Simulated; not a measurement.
# Se3HgIn2, PBE: a self-consistent calculation at fixed positions

Program: an electronic-structure code (development build), plane waves with its own PAW datasets. The cell is a crystal's, with a point defect. It was generated, and needn't be a real material.

## Input

Lengths are in Å, energies in eV and positions fractional. Keys for the starting density, mixing and convergence are left out.

```yaml
crystal:
  lattice:
    - [-0.017623, 5.673981, 0.002408]
    - [5.776034, -0.017623, 0.002284]
    - [2.876868, 2.825714, -5.928706]
  atoms:
    - { symbol: Se, position: [0.355224, 0.386745, 0.728984] }
    - { symbol: Se, position: [0.915362, 0.865812, 0.727891] }
    - { symbol: Se, position: [0.117591, 0.609155, 0.273402] }
    - { symbol: Hg, position: [0.002538, 0.019588, 0.984659] }
    - { symbol: In, position: [0.755014, 0.252548, 0.494876] }
    - { symbol: In, position: [0.465692, 0.483395, 0.012324] }
kpoints:
  mp_grid: { grid: [4, 4, 3], shift: [0.5, 0.5, 0.0] }
magnetization:
  spin_polarized: false
scf:
  occupations: { method: fermi_dirac }
  lower_state_search: "off"
hamiltonian:
  pseudopotentials: { kind: paw }
  xc: pbe
total_charge: -1
basis:
  ecutwfc: 420
```

## Result

- Free energy: -41409.2290 eV per cell, -6901.5382 eV per atom (its zero depends on the PAW datasets)
- Energy extrapolated to zero smearing: -41409.1795 eV per cell
- Valence electrons: 95
- k-points at the start of the run: 24
- Spin: not polarised

Electrons near each atom are the smooth valence density's integral over a sphere (radii in Å: Se 1.40, Hg 1.40, In 1.40). The spheres may overlap, only waves up to 11 Å⁻¹ are summed, and the values aren't ionic charges.

| Atom | Electrons |
|---|---|
| Se 1 | 15.21 |
| Se 2 | 15.07 |
| Se 3 | 15.21 |
| Hg 4 | 18.73 |
| In 5 | 11.61 |
| In 6 | 11.53 |

Long-wave Fourier components of the smooth valence density, as its integral over the cell times exp(-iG·r), in electrons:

| h k l | d, Å | Re | Im |
|---|---|---|---|
| 0 0 1 | 5.931 | 11.4 | 14.6 |
| 0 1 0 | 5.195 | -5.88 | -3.58 |
| 0 1 1 | 5.191 | 15.2 | 17.5 |
| 1 0 0 | 5.120 | 20.5 | -5.22 |
| 1 0 1 | 5.117 | -0.95 | -15.3 |
| 1 -1 0 | 4.060 | 26.9 | 2.06 |
| 1 1 1 | 4.035 | 2.36 | 0.06 |
| 1 -1 -1 | 3.350 | 26.7 | -32.6 |
| 1 -1 1 | 3.350 | 30.3 | 37.1 |
| 1 1 0 | 3.338 | 29.4 | 35.0 |
| 1 1 2 | 3.334 | 32.6 | -32.0 |
| 0 1 -1 | 3.264 | 0.72 | -5.41 |
| 0 1 2 | 3.261 | 13.5 | -17.0 |
| 1 0 -1 | 3.245 | 7.71 | -4.62 |

This state isn't known to be the ground state.
